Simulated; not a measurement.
# Na2Sb2O6, PBE: a self-consistent calculation at fixed positions

Program: an electronic-structure code (development build), plane waves with its own PAW datasets. The cell is strained, with displaced atoms. It was generated, and needn't be a real material.

## Input

Lengths are in Å, energies in eV and positions fractional. Keys for the starting density, mixing and convergence are left out.

```yaml
crystal:
  lattice:
    - [2.581902, 4.489884, 0.015819]
    - [-2.586103, 4.492309, -0.03226]
    - [0.049567, -3.00357, 5.131002]
  atoms:
    - { symbol: Na, position: [0.651986, 0.616463, 0.914143] }
    - { symbol: Na, position: [0.357633, 0.31695, 0.079649] }
    - { symbol: Sb, position: [0.818021, 0.88449, 0.566159] }
    - { symbol: Sb, position: [0.154108, 0.12668, 0.465979] }
    - { symbol: O, position: [0.819045, 0.058606, 0.303008] }
    - { symbol: O, position: [0.415704, 0.813085, 0.278762] }
    - { symbol: O, position: [0.04865, 0.458737, 0.324102] }
    - { symbol: O, position: [0.200544, 0.921923, 0.689481] }
    - { symbol: O, position: [0.516905, 0.166736, 0.684975] }
    - { symbol: O, position: [0.94604, 0.618133, 0.725442] }
kpoints:
  mp_grid: { grid: [4, 4, 4], shift: [0.0, 0.0, 0.5] }
magnetization:
  spin_polarized: false
scf:
  occupations: { method: fermi_dirac }
  lower_state_search: "off"
hamiltonian:
  pseudopotentials: { kind: paw }
  xc: pbe
basis:
  ecutwfc: 420
```

## Result

- Free energy: -19341.1111 eV per cell, -1934.1111 eV per atom (its zero depends on the PAW datasets)
- Energy extrapolated to zero smearing: -19341.1111 eV per cell
- Valence electrons: 84
- k-points at the start of the run: 32
- Spin: not polarised

Electrons near each atom are the smooth valence density's integral over a sphere (radii in Å: Na 1.40, Sb 1.40, O 0.95). The spheres may overlap, only waves up to 11 Å⁻¹ are summed, and the values aren't ionic charges.

| Atom | Electrons |
|---|---|
| Na 1 | 8.42 |
| Na 2 | 8.46 |
| Sb 3 | 15.19 |
| Sb 4 | 15.23 |
| O 5 | 5.94 |
| O 6 | 5.88 |
| O 7 | 5.77 |
| O 8 | 5.90 |
| O 9 | 6.14 |
| O 10 | 5.93 |

Long-wave Fourier components of the smooth valence density, as the integral over the cell of the density times exp(-iG·r), in electrons:

| h k l | d, Å | Re | Im |
|---|---|---|---|
| 0 0 1 | 5.125 | -19.2 | 2.45 |
| 1 0 0 | 4.315 | 5.79 | -1.05 |
| 1 1 -1 | 4.315 | 6.49 | 1.66 |
| 0 1 0 | 4.281 | 12.3 | 0.85 |
| 0 1 -1 | 3.902 | -13.3 | -1.02 |
| 1 1 0 | 3.872 | -13.1 | 0.85 |
| 1 0 -1 | 3.845 | -10.1 | 0.76 |
| 1 0 1 | 2.937 | -23.6 | 0.69 |
| 1 1 -2 | 2.925 | -23.8 | -4.72 |
| 0 1 1 | 2.892 | -28.4 | 0.67 |
| 1 2 -1 | 2.592 | 17.0 | 8.66 |
| 2 1 -1 | 2.590 | 15.6 | 3.10 |
| 1 -1 0 | 2.584 | 15.3 | -3.45 |
| 0 0 2 | 2.562 | -0.43 | -2.06 |

This state isn't known to be the ground state.
